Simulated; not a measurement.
# F6PdCd, r2SCAN: a self-consistent calculation at fixed positions

Program: an electronic-structure code (development build), plane waves with its own PAW datasets. The cell is a crystal's, with a point defect. It was generated, and needn't be a real material.

## Input

Lengths are in Å, energies in eV and positions fractional. Keys for the starting density, mixing and convergence are left out.

```yaml
crystal:
  lattice:
    - [5.007822, -0.008573, 0.007191]
    - [-2.511336, 4.455763, 0.052866]
    - [-2.499596, 1.549672, 4.801224]
  atoms:
    - { symbol: F, position: [0.251954, 0.086523, 0.755647] }
    - { symbol: F, position: [0.915126, 0.406043, 0.755604] }
    - { symbol: F, position: [0.577356, 0.75541, 0.742401] }
    - { symbol: F, position: [0.746774, 0.92787, 0.256227] }
    - { symbol: F, position: [0.082766, 0.585594, 0.253682] }
    - { symbol: Pd, position: [0.425654, 0.249296, 0.247758] }
    - { symbol: Cd, position: [0.512312, 0.503021, 0.501757] }
    - { symbol: F, position: [0.997554, 0.986756, 0.992935] }
kpoints:
  mp_grid: { grid: [4, 4, 4], shift: [0.0, 0.0, 0.0] }
magnetization:
  spin_polarized: false
scf:
  occupations: { method: fermi_dirac }
  lower_state_search: "off"
hamiltonian:
  pseudopotentials: { kind: paw }
  xc: r2scan
basis:
  ecutwfc: 500
```

## Result

- Free energy: -20097.7545 eV per cell, -2512.2193 eV per atom (its zero depends on the PAW datasets)
- Energy extrapolated to zero smearing: -20097.5845 eV per cell
- Valence electrons: 80
- k-points at the start of the run: 36
- Spin: not polarised

Electrons near each atom are the smooth valence density's integral over a sphere (radii in Å: F 0.96, Pd 1.40, Cd 1.40). The spheres may overlap, only waves up to 11 Å⁻¹ are summed, and the values aren't ionic charges.

| Atom | Electrons |
|---|---|
| F 1 | 6.57 |
| F 2 | 6.59 |
| F 3 | 6.58 |
| F 4 | 6.62 |
| F 5 | 6.58 |
| Pd 6 | 16.99 |
| Cd 7 | 19.36 |
| F 8 | 6.42 |

Long-wave Fourier components of the smooth valence density, as its integral over the cell times exp(-iG·r), in electrons:

| h k l | d, Å | Re | Im |
|---|---|---|---|
| 0 0 1 | 4.785 | -10.4 | -7.85 |
| 0 1 0 | 4.220 | -9.13 | -7.77 |
| 1 -1 -1 | 4.193 | -2.41 | 2.36 |
| 1 0 0 | 4.188 | -17.1 | -2.02 |
| 0 1 1 | 3.826 | 13.7 | -0.43 |
| 1 -1 0 | 3.717 | 22.8 | -7.15 |
| 1 0 -1 | 3.700 | 23.6 | -8.13 |
| 1 0 1 | 2.791 | 15.7 | 4.01 |
| 1 -1 -2 | 2.787 | 15.9 | 3.85 |
| 0 1 -1 | 2.759 | 23.1 | -0.66 |
| 1 -2 -1 | 2.556 | -0.97 | 2.75 |
| 1 1 0 | 2.549 | 0.23 | 4.21 |
| 2 -1 -1 | 2.504 | -1.24 | -6.34 |
| 0 1 2 | 2.441 | -7.01 | 6.77 |

This state isn't known to be the ground state.
